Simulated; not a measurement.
# ReO6Sr2Zn, PBE: a self-consistent calculation at fixed positions

Program: an electronic-structure code (development build), plane waves with its own PAW datasets. The cell is strained, with displaced atoms. It was generated, and needn't be a real material.

## Input

Lengths are in Å, energies in eV and positions fractional. Keys for the starting density, mixing and convergence are left out.

```yaml
crystal:
  lattice:
    - [-0.007056, 5.474253, 0.02782]
    - [5.528552, -0.007056, -0.008459]
    - [2.766818, 2.713637, -3.941762]
  atoms:
    - { symbol: Re, position: [0.522638, 0.516374, 0.007844] }
    - { symbol: O, position: [0.25111, 0.239012, 0.498681] }
    - { symbol: O, position: [0.730413, 0.789078, 0.482054] }
    - { symbol: O, position: [0.19861, 0.272908, 0.022022] }
    - { symbol: O, position: [0.292754, 0.785844, 0.996967] }
    - { symbol: O, position: [0.80923, 0.729935, 0.973432] }
    - { symbol: O, position: [0.708568, 0.215997, 0.975717] }
    - { symbol: Sr, position: [0.749759, 0.22953, 0.507609] }
    - { symbol: Sr, position: [0.269597, 0.765611, 0.506219] }
    - { symbol: Zn, position: [0.003655, 0.999876, 0.971619] }
kpoints:
  mp_grid: { grid: [4, 4, 5], shift: [0.5, 0.5, 0.5] }
magnetization:
  spin_polarized: false
scf:
  occupations: { method: fermi_dirac }
  lower_state_search: "off"
hamiltonian:
  pseudopotentials: { kind: paw }
  xc: pbe
basis:
  ecutwfc: 420
```

## Result

- Free energy: -24684.8315 eV per cell, -2468.4832 eV per atom (its zero depends on the PAW datasets)
- Energy extrapolated to zero smearing: -24684.7363 eV per cell
- Valence electrons: 83
- k-points at the start of the run: 40
- Spin: not polarised

Electrons near each atom are the smooth valence density's integral over a sphere (radii in Å: Re 1.40, O 0.95, Sr 1.40, Zn 1.40). The spheres may overlap, only waves up to 11 Å⁻¹ are summed, and the values aren't ionic charges.

| Atom | Electrons |
|---|---|
| Re 1 | 14.28 |
| O 2 | 5.76 |
| O 3 | 5.68 |
| O 4 | 5.65 |
| O 5 | 5.73 |
| O 6 | 5.84 |
| O 7 | 5.72 |
| Sr 8 | 8.15 |
| Sr 9 | 8.13 |
| Zn 10 | 12.54 |

Long-wave Fourier components of the smooth valence density, as its integral over the cell times exp(-iG·r), in electrons:

| h k l | d, Å | Re | Im |
|---|---|---|---|
| 0 1 1 | 4.537 | -3.70 | 3.54 |
| 0 1 0 | 4.524 | 3.16 | 0.91 |
| 1 0 0 | 4.521 | -1.60 | 1.18 |
| 1 0 1 | 4.479 | -0.28 | 3.17 |
| 0 0 1 | 3.951 | 17.3 | 2.12 |
| 1 -1 0 | 3.895 | 16.1 | 1.67 |
| 1 1 1 | 3.885 | 15.7 | 0.79 |
| 1 -1 -1 | 2.787 | 13.7 | -2.01 |
| 1 1 0 | 2.777 | 14.2 | -1.91 |
| 0 2 1 | 2.764 | 16.2 | -2.00 |
| 1 1 2 | 2.763 | 12.5 | -0.55 |
| 1 -1 1 | 2.761 | 15.1 | -2.83 |
| 2 0 1 | 2.737 | 16.9 | -1.53 |
| 1 0 -1 | 2.383 | 3.85 | -0.90 |

This state isn't known to be the ground state.
